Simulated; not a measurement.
# WCuO2, LDA: a self-consistent calculation at fixed positions

Program: an electronic-structure code (development build), plane waves with its own PAW datasets. The cell is a known structure type with other elements put in, at an estimated volume. It was generated, and needn't be a real material.

## Input

Lengths are in Å, energies in eV and positions fractional. Keys for the starting density, mixing and convergence are left out.

```yaml
crystal:
  lattice:
    - [3.59643049, 0.0, 0.0]
    - [0.0, 3.59643049, 0.0]
    - [0.0, 0.0, 2.9633402]
  atoms:
    - { symbol: W, position: [0.5, 0.5, 0.5], spin: 1, spin_axis: [1.0, 0.0, 0.0] }
    - { symbol: Cu, position: [0.0, 0.0, 0.0], spin: 1, spin_axis: [-0.5, 0.86602, 0.0] }
    - { symbol: O, position: [0.0, 0.5, 0.0] }
    - { symbol: O, position: [0.5, 0.0, 0.0] }
kpoints:
  mp_grid: { grid: [5, 5, 6], shift: [0.0, 0.0, 0.0] }
magnetization:
  noncollinear: true
  spin_orbit: false
scf:
  occupations: { method: fermi_dirac, width: 0.0292 }
hamiltonian:
  pseudopotentials: { kind: paw }
  xc: lda
basis:
  ecutwfc: 420
```

## Result

- Free energy: -17790.4542 eV per cell, -4447.6135 eV per atom (its zero depends on the PAW datasets)
- Energy extrapolated to zero smearing: -17790.4507 eV per cell
- Valence electrons: 45
- k-points at the start of the run: 24
- Spin: spinor wavefunctions
- Total spin moment of the cell: about (0.7, 1.0, 0.0) μB

Electrons near each atom are the smooth valence density's integral over a sphere (radii in Å: W 1.40, Cu 1.40, O 0.95). The spheres may overlap, only waves up to 11 Å⁻¹ are summed, and the values aren't ionic charges. The spin moments are the program's own, under a smooth weight round each atom that overlaps its neighbours', so an atom can show some of a neighbour's spin and they needn't add up to the total.

| Atom | Electrons | Spin moment (x, y, z), μB |
|---|---|---|
| W 1 | 12.29 | 0.46, 0.67, 0.00 |
| Cu 2 | 20.65 | 0.05, 0.07, 0.00 |
| O 3 | 5.79 | 0.07, 0.11, 0.00 |
| O 4 | 5.79 | 0.07, 0.11, 0.00 |

Long-wave Fourier components of the smooth valence density, as its integral over the cell times exp(-iG·r), in electrons:

| h k l | d, Å | Re | Im |
|---|---|---|---|
| 0 1 0 | 3.596 | 6.95 | 0.00 |
| 1 0 0 | 3.596 | 6.95 | 0.00 |
| 0 0 1 | 2.963 | 15.9 | 0.00 |
| 1 1 0 | 2.543 | 11.6 | 0.00 |
| 1 -1 0 | 2.543 | 11.6 | 0.00 |
| 0 1 1 | 2.287 | 17.6 | 0.00 |
| 0 1 -1 | 2.287 | 17.6 | 0.00 |
| 1 0 1 | 2.287 | 17.6 | 0.00 |
| 1 0 -1 | 2.287 | 17.6 | 0.00 |
| 1 1 1 | 1.930 | 1.72 | 0.00 |
| 1 1 -1 | 1.930 | 1.72 | 0.00 |
| 1 -1 1 | 1.930 | 1.72 | 0.00 |
| 1 -1 -1 | 1.930 | 1.72 | 0.00 |
| 0 2 0 | 1.798 | 18.7 | 0.00 |

This state isn't known to be the ground state.
